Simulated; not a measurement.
# Sr2As4Ir4, PBE: a self-consistent calculation at fixed positions

Program: an electronic-structure code (development build), plane waves with its own PAW datasets. The cell is a known structure type with other elements put in, at an estimated volume. It was generated, and needn't be a real material.

## Input

Lengths are in Å, energies in eV and positions fractional. Keys for the starting density, mixing and convergence are left out.

```yaml
crystal:
  lattice:
    - [0.0, 5.213893, 3.341571]
    - [0.0, -5.213893, 3.341571]
    - [5.94519, 0.0, -3.341571]
  atoms:
    - { symbol: Sr, position: [0.0, 0.0, 0.0] }
    - { symbol: Sr, position: [0.75, 0.25, 0.5] }
    - { symbol: As, position: [0.323, 0.677, 0.0] }
    - { symbol: As, position: [0.677, 0.323, 0.0] }
    - { symbol: As, position: [0.427, 0.573, 0.5] }
    - { symbol: As, position: [0.073, 0.927, 0.5] }
    - { symbol: Ir, position: [0.3698, 0.3698, 0.7396] }
    - { symbol: Ir, position: [0.6302, 0.6302, 0.2604] }
    - { symbol: Ir, position: [0.3802, 0.8802, 0.7604] }
    - { symbol: Ir, position: [0.1198, 0.6198, 0.2396] }
kpoints:
  mp_grid: { grid: [4, 4, 3], shift: [0.0, 0.0, 0.0] }
magnetization:
  spin_polarized: false
scf:
  occupations: { method: gaussian, width: 0.0109 }
  lower_state_search: "off"
hamiltonian:
  pseudopotentials: { kind: paw }
  xc: pbe
basis:
  ecutwfc: 420
```

## Result

- Free energy: -74257.8999 eV per cell, -7425.7900 eV per atom (its zero depends on the PAW datasets)
- Energy extrapolated to zero smearing: -74257.8996 eV per cell
- Valence electrons: 148
- k-points at the start of the run: 17
- Spin: not polarised

Electrons near each atom are the smooth valence density's integral over a sphere (radii in Å: Sr 1.40, As 1.40, Ir 1.40). The spheres may overlap, only waves up to 11 Å⁻¹ are summed, and the values aren't ionic charges.

| Atom | Electrons |
|---|---|
| Sr 1 | 8.01 |
| Sr 2 | 8.01 |
| As 3 | 14.74 |
| As 4 | 14.74 |
| As 5 | 14.74 |
| As 6 | 14.74 |
| Ir 7 | 16.33 |
| Ir 8 | 16.33 |
| Ir 9 | 16.33 |
| Ir 10 | 16.33 |

Long-wave Fourier components of the smooth valence density, as its integral over the cell times exp(-iG·r), in electrons:

| h k l | d, Å | Re | Im |
|---|---|---|---|
| 0 1 0 | 5.086 | -23.2 | 23.2 |
| 0 1 -1 | 5.086 | -23.2 | -23.2 |
| 1 0 0 | 5.086 | -23.2 | -23.2 |
| 1 0 -1 | 5.086 | -23.2 | 23.2 |
| 1 -1 1 | 3.920 | -19.5 | 0.00 |
| 1 -1 -1 | 3.920 | -19.5 | 0.00 |
| 0 1 1 | 3.240 | 12.4 | 12.4 |
| 0 1 -2 | 3.240 | 12.4 | -12.4 |
| 1 0 1 | 3.240 | 12.4 | -12.4 |
| 1 0 -2 | 3.240 | 12.4 | 12.4 |
| 1 -2 0 | 2.985 | 10.5 | -10.5 |
| 1 -2 1 | 2.985 | 10.5 | 10.5 |
| 2 -1 0 | 2.985 | 10.5 | -10.5 |
| 2 -1 -1 | 2.985 | 10.5 | 10.5 |

This state isn't known to be the ground state.
